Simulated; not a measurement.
# Se8Re4, r2SCAN: a self-consistent calculation at fixed positions

Program: an electronic-structure code (development build), plane waves with its own PAW datasets. The cell is strained, with displaced atoms. It was generated, and needn't be a real material.

## Input

Lengths are in Å, energies in eV and positions fractional. Keys for the starting density, mixing and convergence are left out.

```yaml
crystal:
  lattice:
    - [6.826246, -0.003362, -0.0021]
    - [-1.73034, 6.465297, 0.001981]
    - [-0.216647, -3.462997, 5.857511]
  atoms:
    - { symbol: Se, position: [0.691511, 0.484117, 0.128058] }
    - { symbol: Se, position: [0.28407, 0.496476, 0.884151] }
    - { symbol: Se, position: [0.22737, 0.481805, 0.368322] }
    - { symbol: Se, position: [0.775748, 0.50044, 0.63487] }
    - { symbol: Re, position: [0.499026, 0.290402, 0.312136] }
    - { symbol: Re, position: [0.510232, 0.697479, 0.697307] }
    - { symbol: Se, position: [0.225039, 0.964451, 0.352363] }
    - { symbol: Se, position: [0.760779, 0.023887, 0.645912] }
    - { symbol: Re, position: [0.486446, 0.746136, 0.302454] }
    - { symbol: Re, position: [0.512903, 0.257378, 0.688255] }
    - { symbol: Se, position: [0.697773, 0.99482, 0.124886] }
    - { symbol: Se, position: [0.291899, 0.008981, 0.868853] }
kpoints:
  mp_grid: { grid: [3, 3, 3], shift: [0.0, 0.5, 0.0] }
magnetization:
  spin_polarized: false
scf:
  occupations: { method: fermi_dirac, width: 0.016 }
  lower_state_search: "off"
hamiltonian:
  pseudopotentials: { kind: paw }
  xc: r2scan
basis:
  ecutwfc: 500
```

## Result

- Free energy: -87352.1722 eV per cell, -7279.3477 eV per atom (its zero depends on the PAW datasets)
- Energy extrapolated to zero smearing: -87352.1722 eV per cell
- Valence electrons: 188
- k-points at the start of the run: 14
- Spin: not polarised

Electrons near each atom are the smooth valence density's integral over a sphere (radii in Å: Se 1.40, Re 1.40). The spheres may overlap, only waves up to 11 Å⁻¹ are summed, and the values aren't ionic charges.

| Atom | Electrons |
|---|---|
| Se 1 | 15.33 |
| Se 2 | 15.19 |
| Se 3 | 15.36 |
| Se 4 | 15.54 |
| Re 5 | 13.94 |
| Re 6 | 13.82 |
| Se 7 | 15.13 |
| Se 8 | 15.18 |
| Re 9 | 13.87 |
| Re 10 | 13.96 |
| Se 11 | 15.13 |
| Se 12 | 15.00 |

Long-wave Fourier components of the smooth valence density, as its integral over the cell times exp(-iG·r), in electrons:

| h k l | d, Å | Re | Im |
|---|---|---|---|
| 1 0 0 | 6.479 | -60.9 | -0.10 |
| 0 0 1 | 5.858 | -13.7 | -0.30 |
| 0 1 -1 | 5.753 | 0.18 | 0.75 |
| 0 1 0 | 5.565 | -8.28 | -2.85 |
| 1 -1 0 | 5.082 | 2.01 | -0.57 |
| 1 0 -1 | 4.812 | 7.98 | -2.48 |
| 1 -1 1 | 4.641 | 1.21 | 2.43 |
| 1 1 -1 | 4.027 | -3.25 | 2.65 |
| 1 0 1 | 3.992 | -6.29 | 0.21 |
| 1 1 0 | 3.689 | 9.18 | 1.27 |
| 0 1 -2 | 3.402 | 2.05 | -1.52 |
| 1 -1 -1 | 3.346 | 0.55 | 1.25 |
| 0 1 1 | 3.286 | 6.52 | 0.17 |
| 2 -1 0 | 3.283 | -4.68 | -1.88 |

This state isn't known to be the ground state.
